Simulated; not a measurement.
# Nb2S2C, PBE with spin-orbit coupling: a self-consistent calculation at fixed positions

Program: an electronic-structure code (development build), plane waves with its own PAW datasets. The cell matches entry 1532142 of the Crystallography Open Database, at 0.997 times its volume per atom.

## Input

Lengths are in Å, energies in eV and positions fractional. Keys for the starting density, mixing and convergence are left out.

```yaml
crystal:
  lattice:
    - [3.26614318, 0.0, 0.0]
    - [-1.63307159, 2.82856592, 0.0]
    - [0.0, 0.0, 8.53953066]
  atoms:
    - { symbol: Nb, position: [0.3333, 0.6667, 0.141], spin: 1, spin_axis: [0.0, 0.0, 1.0] }
    - { symbol: Nb, position: [0.6667, 0.3333, 0.859], spin: -1, spin_axis: [0.0, 0.0, 1.0] }
    - { symbol: S, position: [0.3333, 0.6667, 0.667] }
    - { symbol: S, position: [0.6667, 0.3333, 0.333] }
    - { symbol: C, position: [0.0, 0.0, 0.0] }
kpoints:
  mp_grid: { grid: [6, 6, 2], shift: [0.0, 0.0, 0.5] }
magnetization:
  noncollinear: true
  spin_orbit: true
scf:
  occupations: { method: gaussian, width: 0.0344 }
hamiltonian:
  pseudopotentials: { kind: paw_fr }
  xc: pbe
basis:
  ecutwfc: 420
```

## Result

- Free energy: -11166.1397 eV per cell, -2233.2279 eV per atom (its zero depends on the PAW datasets)
- Energy extrapolated to zero smearing: -11166.1381 eV per cell
- Valence electrons: 42
- k-points at the start of the run: 36
- Spin: spinor wavefunctions, with every site's spin moment under 0.01 μB

Electrons near each atom are the smooth valence density's integral over a sphere (radii in Å: Nb 1.40, S 1.32, C 1.06). The spheres may overlap, only waves up to 11 Å⁻¹ are summed, and the values aren't ionic charges.

| Atom | Electrons |
|---|---|
| Nb 1 | 11.58 |
| Nb 2 | 11.58 |
| S 3 | 5.40 |
| S 4 | 5.40 |
| C 5 | 3.98 |

Long-wave Fourier components of the smooth valence density, as its integral over the cell times exp(-iG·r), in electrons:

| h k l | d, Å | Re | Im |
|---|---|---|---|
| 0 0 1 | 8.540 | 13.3 | 0.00 |
| 0 0 2 | 4.270 | -4.53 | 0.00 |
| 0 0 3 | 2.846 | -4.19 | 0.00 |
| 0 1 0 | 2.829 | -6.43 | 0.00 |
| 1 0 0 | 2.829 | -6.43 | 0.00 |
| 1 -1 0 | 2.829 | -6.44 | 0.00 |
| 0 1 1 | 2.685 | 4.12 | 0.00 |
| 0 1 -1 | 2.685 | -5.33 | 0.00 |
| 1 0 1 | 2.685 | -5.33 | 0.00 |
| 1 0 -1 | 2.685 | 4.12 | 0.00 |
| 1 -1 1 | 2.685 | 4.11 | 0.00 |
| 1 -1 -1 | 2.685 | -5.33 | 0.00 |
| 0 1 2 | 2.358 | 14.0 | 0.00 |
| 0 1 -2 | 2.358 | -7.08 | 0.00 |

This state isn't known to be the ground state.
